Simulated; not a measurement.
# F4Pt2, a composed functional: a self-consistent calculation at fixed positions

Program: an electronic-structure code (development build), plane waves with its own PAW datasets. The cell is a known structure type with other elements put in, then strained and with its atoms displaced. It was generated, and needn't be a real material.

## Input

Lengths are in Å, energies in eV and positions fractional. Keys for the starting density, mixing and convergence are left out.

```yaml
crystal:
  lattice:
    - [3.302861, -0.015335, -0.027106]
    - [-1.664711, 2.784173, 0.047834]
    - [-0.072748, 0.10624, 8.969157]
  atoms:
    - { symbol: F, position: [0.330375, 0.656601, 0.367677] }
    - { symbol: F, position: [0.663092, 0.342348, 0.864968] }
    - { symbol: F, position: [0.021933, 0.999793, 0.62331] }
    - { symbol: F, position: [0.986669, 0.023607, 0.127054] }
    - { symbol: Pt, position: [0.315023, 0.644689, 0.007271] }
    - { symbol: Pt, position: [0.690846, 0.377178, 0.498642] }
kpoints:
  mp_grid: { grid: [6, 6, 2], shift: [0.0, 0.0, 0.5] }
magnetization:
  spin_polarized: false
scf:
  occupations: { method: fermi_dirac }
  lower_state_search: "off"
hamiltonian:
  pseudopotentials: { kind: paw }
  xc: { exchange: rpw86, correlation: none }
basis:
  ecutwfc: 420
```

## Result

- Free energy: -28160.6469 eV per cell, -4693.4411 eV per atom (its zero depends on the PAW datasets)
- Energy extrapolated to zero smearing: -28160.5012 eV per cell
- Valence electrons: 64
- k-points at the start of the run: 36
- Spin: not polarised

Electrons near each atom are the smooth valence density's integral over a sphere (radii in Å: F 0.96, Pt 1.40). The spheres may overlap, only waves up to 11 Å⁻¹ are summed, and the values aren't ionic charges.

| Atom | Electrons |
|---|---|
| F 1 | 6.66 |
| F 2 | 6.63 |
| F 3 | 6.67 |
| F 4 | 6.69 |
| Pt 5 | 16.70 |
| Pt 6 | 16.70 |

Long-wave Fourier components of the smooth valence density, as its integral over the cell times exp(-iG·r), in electrons:

| h k l | d, Å | Re | Im |
|---|---|---|---|
| 0 0 1 | 8.966 | -0.21 | -0.93 |
| 0 0 2 | 4.483 | 26.3 | -1.06 |
| 0 0 3 | 2.989 | -0.53 | -1.71 |
| 1 -1 0 | 2.850 | -3.30 | -0.09 |
| 1 0 0 | 2.827 | -2.62 | -0.24 |
| 0 1 0 | 2.776 | -8.75 | 0.16 |
| 1 -1 -1 | 2.737 | -9.38 | 12.5 |
| 1 0 -1 | 2.697 | 5.64 | -11.3 |
| 1 -1 1 | 2.695 | 7.56 | 13.0 |
| 1 0 1 | 2.695 | -6.59 | -11.4 |
| 0 1 1 | 2.670 | 6.95 | 8.42 |
| 0 1 -1 | 2.634 | -5.15 | 7.77 |
| 1 -1 -2 | 2.434 | -8.32 | 12.7 |
| 1 0 -2 | 2.393 | -4.96 | 13.7 |

This state isn't known to be the ground state.
